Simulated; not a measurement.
# Pr2N2, r2SCAN: a self-consistent calculation at fixed positions

Program: an electronic-structure code (development build), plane waves with its own PAW datasets. The cell is strained, with displaced atoms. It was generated, and needn't be a real material.

## Input

Lengths are in Å, energies in eV and positions fractional. Keys for the starting density, mixing and convergence are left out.

```yaml
crystal:
  lattice:
    - [-2.582215, 5.291791, 2.612544]
    - [2.621518, 0.002377, 2.647093]
    - [2.592909, 2.635749, 0.030986]
  atoms:
    - { symbol: Pr, position: [0.243541, 0.693481, 0.544502], spin: 2.0 }
    - { symbol: Pr, position: [0.739656, 0.24453, 0.443021], spin: 2.0 }
    - { symbol: "N", position: [0.046899, 0.990384, 0.988128], spin: 0.0 }
    - { symbol: "N", position: [0.489083, 0.49435, 0.014269], spin: 0.0 }
kpoints:
  mp_grid: { grid: [3, 6, 6], shift: [0.5, 0.0, 0.5] }
magnetization:
  spin_polarized: true
scf:
  occupations: { method: fermi_dirac }
hamiltonian:
  pseudopotentials: { kind: paw }
  xc: r2scan
basis:
  ecutwfc: 500
```

## Result

- Free energy: -14673.0886 eV per cell, -3668.2722 eV per atom (its zero depends on the PAW datasets)
- Energy extrapolated to zero smearing: -14673.0524 eV per cell
- Valence electrons: 36
- k-points at the start of the run: 54
- Spin: collinear
- Total spin moment of the cell: about 4.0 μB

Electrons near each atom are the smooth valence density's integral over a sphere (radii in Å: Pr 1.40, N 1.02). The spheres may overlap, only waves up to 11 Å⁻¹ are summed, and the values aren't ionic charges. The spin moments are the program's own, from other spheres that don't overlap.

| Atom | Electrons | Spin moment, μB |
|---|---|---|
| Pr 1 | 10.49 | 1.77 |
| Pr 2 | 10.41 | 2.01 |
| N 3 | 4.77 | -0.12 |
| N 4 | 4.76 | -0.12 |

Long-wave Fourier components of the smooth valence density, as the integral over the cell of the density times exp(-iG·r), in electrons:

| h k l | d, Å | Re | Im |
|---|---|---|---|
| 1 0 0 | 6.030 | -0.44 | -1.76 |
| 0 1 0 | 3.175 | -1.91 | -0.31 |
| 1 0 1 | 3.164 | 3.83 | -0.38 |
| 0 1 1 | 3.154 | -1.88 | 0.28 |
| 1 1 1 | 3.046 | -3.74 | -3.75 |
| 1 -1 0 | 3.042 | -4.28 | 0.47 |
| 2 0 0 | 3.015 | -4.77 | -2.72 |
| 0 0 1 | 2.998 | -3.62 | -0.48 |
| 2 0 1 | 2.640 | 14.5 | -0.17 |
| 1 1 0 | 2.623 | 14.9 | 1.77 |
| 1 -1 -1 | 2.597 | 14.6 | -2.51 |
| 2 1 1 | 2.425 | 1.09 | -0.98 |
| 2 -1 0 | 2.412 | 0.89 | -2.12 |
| 1 0 -1 | 2.372 | -2.45 | -1.45 |

This state isn't known to be the ground state. An open f shell has many self-consistent states, and a run often ends in a higher one.
